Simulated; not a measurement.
# Tl3Se3As, a composed functional: a self-consistent calculation at fixed positions

Program: an electronic-structure code (development build), plane waves with its own PAW datasets. The cell is strained, with displaced atoms. It was generated, and needn't be a real material.

## Input

Lengths are in Å, energies in eV and positions fractional. Keys for the starting density, mixing and convergence are left out.

```yaml
crystal:
  lattice:
    - [4.89028, 2.815226, 2.329932]
    - [-4.877141, 2.797873, 2.323422]
    - [-0.008459, -5.641246, 2.36058]
  atoms:
    - { symbol: Tl, position: [0.223612, 0.235121, 0.597885] }
    - { symbol: Tl, position: [0.565331, 0.216266, 0.182353] }
    - { symbol: Tl, position: [0.224895, 0.559386, 0.207845] }
    - { symbol: Se, position: [0.647674, 0.650009, 0.028365] }
    - { symbol: Se, position: [0.997001, 0.640311, 0.645262] }
    - { symbol: Se, position: [0.66345, 0.064242, 0.610247] }
    - { symbol: As, position: [0.775282, 0.757519, 0.76008] }
kpoints:
  mp_grid: { grid: [4, 4, 4], shift: [0.0, 0.5, 0.5] }
magnetization:
  spin_polarized: false
scf:
  occupations: { method: gaussian, width: 0.0136 }
  lower_state_search: "off"
hamiltonian:
  pseudopotentials: { kind: paw }
  xc: { exchange: { rpw86: 0.8, slater: 0.2 }, correlation: lyp }
basis:
  ecutwfc: 420
```

## Result

- Free energy: -55518.3869 eV per cell, -7931.1981 eV per atom (its zero depends on the PAW datasets)
- Energy extrapolated to zero smearing: -55518.3869 eV per cell
- Valence electrons: 102
- k-points at the start of the run: 32
- Spin: not polarised

Electrons near each atom are the smooth valence density's integral over a sphere (radii in Å: Tl 1.40, Se 1.40, As 1.40). The spheres may overlap, only waves up to 11 Å⁻¹ are summed, and the values aren't ionic charges.

| Atom | Electrons |
|---|---|
| Tl 1 | 11.23 |
| Tl 2 | 11.22 |
| Tl 3 | 11.20 |
| Se 4 | 15.17 |
| Se 5 | 15.64 |
| Se 6 | 14.94 |
| As 7 | 14.99 |

Long-wave Fourier components of the smooth valence density, as the integral over the cell of the density times exp(-iG·r), in electrons:

| h k l | d, Å | Re | Im |
|---|---|---|---|
| 0 0 1 | 5.418 | -6.22 | 17.0 |
| 1 0 0 | 5.394 | -5.75 | 19.9 |
| 0 1 0 | 5.381 | -10.1 | 12.8 |
| 1 0 -1 | 4.886 | 2.80 | -7.94 |
| 1 -1 0 | 4.884 | 5.63 | -2.68 |
| 0 1 -1 | 4.871 | 0.51 | 3.64 |
| 1 -1 -1 | 3.630 | 10.3 | -10.7 |
| 1 -1 1 | 3.625 | 19.7 | 8.77 |
| 1 1 -1 | 3.606 | 12.5 | 6.23 |
| 1 0 1 | 3.245 | -27.9 | 21.2 |
| 0 1 1 | 3.243 | -24.7 | 19.8 |
| 1 1 0 | 3.230 | -26.8 | 23.8 |
| 1 0 -2 | 2.917 | -11.2 | 1.27 |
| 0 1 -2 | 2.912 | 6.05 | -5.11 |

This state isn't known to be the ground state.
